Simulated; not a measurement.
# WCe, r2SCAN: a self-consistent calculation at fixed positions

Program: an electronic-structure code (development build), plane waves with its own PAW datasets. The system is an isolated atom, molecule or cluster in a periodic box.

## Input

Lengths are in Å, energies in eV and positions fractional. Keys for the starting density, mixing and convergence are left out.

```yaml
crystal:
  lattice:
    - [13.129979, 0.0, 0.0]
    - [0.0, 8.781043, 0.0]
    - [0.0, 0.0, 11.714552]
  atoms:
    - { symbol: W, position: [0.340269352, 0.514735943, 0.373413815], spin: 4.0 }
    - { symbol: Ce, position: [0.659730648, 0.485264057, 0.626586185], spin: -2.0 }
kpoints:
  mp_grid: { grid: [1, 1, 1], shift: [0.0, 0.0, 0.0] }
magnetization:
  spin_polarized: true
scf:
  occupations: { method: fermi_dirac }
hamiltonian:
  pseudopotentials: { kind: paw }
  xc: r2scan
basis:
  ecutwfc: 500
```

## Result

- Free energy: -16975.3702 eV per cell, -8487.6851 eV per atom (its zero depends on the PAW datasets)
- Energy extrapolated to zero smearing: -16975.2983 eV per cell
- Valence electrons: 26
- k-points at the start of the run: 1
- Spin: collinear
- Total spin moment of the cell: about 2.0 μB

Electrons near each atom are the smooth valence density's integral over a sphere (radii in Å: W 1.40, Ce 1.40). The spheres may overlap, only waves up to 11 Å⁻¹ are summed, and the values aren't ionic charges. The spin moments are the program's own, from other spheres that don't overlap.

| Atom | Electrons | Spin moment, μB |
|---|---|---|
| W 1 | 12.08 | 5.54 |
| Ce 2 | 9.39 | -3.08 |

Long-wave Fourier components of the smooth valence density, as its integral over the cell times exp(-iG·r), in electrons:

| h k l | d, Å | Re | Im |
|---|---|---|---|
| 1 0 0 | 13.130 | -13.3 | -2.02 |
| 0 0 1 | 11.715 | -17.1 | -1.75 |
| 0 1 0 | 8.781 | -23.1 | 0.24 |
| 1 0 1 | 8.741 | -5.15 | 2.46 |
| 1 0 -1 | 8.741 | 22.8 | 0.52 |
| 1 1 0 | 7.299 | 13.6 | 2.12 |
| 1 -1 0 | 7.299 | 10.2 | 2.39 |
| 0 1 1 | 7.026 | 16.8 | 1.76 |
| 0 1 -1 | 7.026 | 13.9 | -2.11 |
| 2 0 0 | 6.565 | -9.01 | 2.38 |
| 1 1 1 | 6.195 | 2.75 | -2.73 |
| 1 1 -1 | 6.195 | -20.8 | -0.31 |
| 1 -1 1 | 6.195 | 6.52 | -2.61 |
| 1 -1 -1 | 6.195 | -20.0 | -0.81 |

A later search on this cell and these settings reached a state 9.1 meV per atom lower, so the state above isn't the ground state.
